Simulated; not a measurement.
# Mn, PBE: a self-consistent calculation at fixed positions

Program: an electronic-structure code (development build), plane waves with its own PAW datasets. The system is an isolated atom, molecule or cluster in a periodic box.

## Input

Lengths are in Å, energies in eV and positions fractional. Keys for the starting density, mixing and convergence are left out.

```yaml
crystal:
  lattice:
    - [8.559922, 0.0, 0.0]
    - [0.0, 8.946725, 0.0]
    - [0.0, 0.0, 10.935588]
  atoms:
    - { symbol: Mn, position: [0.689588, 0.390936, 0.874016] }
kpoints:
  mp_grid: { grid: [1, 1, 1], shift: [0.0, 0.0, 0.0] }
magnetization:
  spin_polarized: false
scf:
  occupations: { method: fermi_dirac }
  lower_state_search: "off"
hamiltonian:
  pseudopotentials: { kind: paw }
  xc: pbe
basis:
  ecutwfc: 420
```

## Result

- Free energy: -3890.7666 eV per cell, -3890.7666 eV per atom (its zero depends on the PAW datasets)
- Energy extrapolated to zero smearing: -3890.3612 eV per cell
- Valence electrons: 15
- k-points at the start of the run: 1
- Spin: not polarised

Electrons near each atom are the smooth valence density's integral over a sphere (radii in Å: Mn 1.40). The spheres may overlap, only waves up to 11 Å⁻¹ are summed, and the values aren't ionic charges.

| Atom | Electrons |
|---|---|
| Mn 1 | 13.68 |

Long-wave Fourier components of the smooth valence density, as its integral over the cell times exp(-iG·r), in electrons:

| h k l | d, Å | Re | Im |
|---|---|---|---|
| 0 0 1 | 10.936 | 10.1 | 10.3 |
| 0 1 0 | 8.947 | -11.0 | -8.98 |
| 1 0 0 | 8.560 | -5.23 | 13.1 |
| 0 1 1 | 6.925 | -1.29 | -13.6 |
| 0 1 -1 | 6.925 | -13.6 | 1.45 |
| 1 0 1 | 6.740 | -12.6 | 5.31 |
| 1 0 -1 | 6.740 | 5.47 | 12.5 |
| 1 1 0 | 6.185 | 11.8 | -6.51 |
| 1 -1 0 | 6.185 | -4.04 | -12.8 |
| 0 0 2 | 5.468 | -0.16 | 13.1 |
| 1 1 1 | 5.384 | 12.5 | 3.67 |
| 1 1 -1 | 5.384 | 3.52 | -12.5 |
| 1 -1 1 | 5.384 | 6.08 | -11.5 |
| 1 -1 -1 | 5.384 | -11.6 | -5.94 |

This state isn't known to be the ground state.
